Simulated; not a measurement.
# SrTiO3, a composed functional: a self-consistent calculation at fixed positions

Program: an electronic-structure code (development build), plane waves with its own PAW datasets. The cell is strained, with displaced atoms. It was generated, and needn't be a real material.

## Input

Lengths are in Å, energies in eV and positions fractional. Keys for the starting density, mixing and convergence are left out.

```yaml
crystal:
  lattice:
    - [4.046668, 0.00218, 0.027178]
    - [0.00218, 4.006365, 0.06648]
    - [0.027178, 0.06648, 3.929341]
  atoms:
    - { symbol: Sr, position: [0.989511, 0.967049, 0.986961] }
    - { symbol: Ti, position: [0.501465, 0.511292, 0.486284] }
    - { symbol: O, position: [0.021681, 0.511655, 0.497556] }
    - { symbol: O, position: [0.498009, 0.022756, 0.508655] }
    - { symbol: O, position: [0.476252, 0.488202, 0.971126] }
kpoints:
  mp_grid: { grid: [3, 3, 3], shift: [0, 0, 0] }
magnetization:
  spin_polarized: false
scf:
  occupations: { method: fermi_dirac }
hamiltonian:
  pseudopotentials: { kind: paw }
  xc:
    exchange: pbe
    correlation: pbe
    exx: { coeff: 0.456, omega: 0.289 }
basis:
  ecutwfc: 420
```

## Result

The hybrid ran on the mesh above. Its free energy and density were then corrected to a 5×5×5 mesh, by adding the change that a PBE run showed between the two meshes.

- Free energy: -7757.2120 eV per cell, -1551.4424 eV per atom (its zero depends on the PAW datasets)
- Valence electrons: 40
- k-points at the start of the run: 14
- Spin: not polarised

Electrons near each atom are the smooth valence density's integral over a sphere (radii in Å: Sr 1.40, Ti 1.40, O 0.95). The spheres may overlap, only waves up to 11 Å⁻¹ are summed, and the values aren't ionic charges.

| Atom | Electrons |
|---|---|
| Sr 1 | 7.98 |
| Ti 2 | 11.58 |
| O 3 | 5.77 |
| O 4 | 5.77 |
| O 5 | 5.79 |

Long-wave Fourier components of the smooth valence density, as its integral over the cell times exp(-iG·r), in electrons:

| h k l | d, Å | Re | Im |
|---|---|---|---|
| 1 0 0 | 4.046 | -7.61 | -1.10 |
| 0 1 0 | 4.005 | -7.72 | 1.11 |
| 0 0 1 | 3.927 | -7.63 | 0.94 |
| 0 1 1 | 2.852 | 6.66 | 0.83 |
| 1 1 0 | 2.847 | 6.46 | 3.14 |
| 1 -1 0 | 2.845 | 6.60 | -0.27 |
| 1 0 1 | 2.838 | 6.78 | 0.06 |
| 1 0 -1 | 2.799 | 6.50 | 0.42 |
| 0 1 -1 | 2.758 | 6.29 | -0.02 |
| 1 1 1 | 2.343 | 8.16 | 1.14 |
| 1 -1 -1 | 2.320 | 8.47 | -0.49 |
| 1 -1 1 | 2.289 | 8.39 | 0.13 |
| 1 1 -1 | 2.270 | 8.27 | 0.53 |
| 2 0 0 | 2.023 | 16.2 | 0.36 |

This state isn't known to be the ground state.
